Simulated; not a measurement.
# Bi2O4Br2Sr2, r2SCAN: a self-consistent calculation at fixed positions

Program: an electronic-structure code (development build), plane waves with its own PAW datasets. The cell is a slab in vacuum. It was generated, and needn't be a real material.

## Input

Lengths are in Å, energies in eV and positions fractional. Keys for the starting density, mixing and convergence are left out.

```yaml
crystal:
  lattice:
    - [7.220759, 0.0, 0.0]
    - [2.419914, -5.243757, 0.0]
    - [0.0, 0.0, 14.512661]
  atoms:
    - { symbol: Bi, position: [0.839748, 0.056156, 0.328355] }
    - { symbol: Bi, position: [0.163965, 0.887846, 0.166423] }
    - { symbol: O, position: [0.998561, 0.226835, 0.052858] }
    - { symbol: O, position: [0.971364, 0.757838, 0.243128] }
    - { symbol: O, position: [0.014033, 0.742317, 0.040028] }
    - { symbol: O, position: [0.995904, 0.194309, 0.242349] }
    - { symbol: Br, position: [0.486276, 0.766617, 0.338944] }
    - { symbol: Br, position: [0.481169, 0.230682, 0.136486] }
    - { symbol: Sr, position: [0.183154, 0.335784, 0.333914] }
    - { symbol: Sr, position: [0.792717, 0.572396, 0.136116] }
kpoints:
  mp_grid: { grid: [3, 4, 1], shift: [0.5, 0.5, 0.0] }
magnetization:
  spin_polarized: false
scf:
  occupations: { method: fermi_dirac }
  lower_state_search: "off"
hamiltonian:
  pseudopotentials: { kind: paw }
  xc: r2scan
basis:
  ecutwfc: 500
```

## Result

- Free energy: -39792.8430 eV per cell, -3979.2843 eV per atom (its zero depends on the PAW datasets)
- Energy extrapolated to zero smearing: -39792.7393 eV per cell
- Valence electrons: 88
- k-points at the start of the run: 6
- Spin: not polarised

Electrons near each atom are the smooth valence density's integral over a sphere (radii in Å: Bi 1.40, O 0.95, Br 1.40, Sr 1.40). The spheres may overlap, only waves up to 11 Å⁻¹ are summed, and the values aren't ionic charges.

| Atom | Electrons |
|---|---|
| Bi 1 | 13.02 |
| Bi 2 | 12.84 |
| O 3 | 5.42 |
| O 4 | 5.78 |
| O 5 | 5.33 |
| O 6 | 5.86 |
| Br 7 | 6.10 |
| Br 8 | 6.03 |
| Sr 9 | 8.03 |
| Sr 10 | 8.08 |

Long-wave Fourier components of the smooth valence density, as the integral over the cell of the density times exp(-iG·r), in electrons:

| h k l | d, Å | Re | Im |
|---|---|---|---|
| 0 0 1 | 14.513 | 15.0 | -66.7 |
| 0 0 2 | 7.256 | -24.3 | -9.33 |
| 1 0 0 | 6.556 | 29.9 | -0.13 |
| 1 0 1 | 5.975 | 10.6 | -23.3 |
| 1 0 -1 | 5.975 | 11.0 | 18.4 |
| 1 1 0 | 5.326 | 9.52 | -0.92 |
| 0 1 0 | 5.244 | 13.7 | 0.85 |
| 1 1 1 | 5.000 | 0.73 | -10.9 |
| 1 1 -1 | 5.000 | 2.62 | 5.73 |
| 0 1 1 | 4.932 | -2.11 | -7.89 |
| 0 1 -1 | 4.932 | -2.88 | 16.7 |
| 1 0 2 | 4.865 | -10.8 | -5.46 |
| 1 0 -2 | 4.865 | -1.95 | 6.40 |
| 0 0 3 | 4.838 | 7.48 | -3.42 |

This state isn't known to be the ground state.
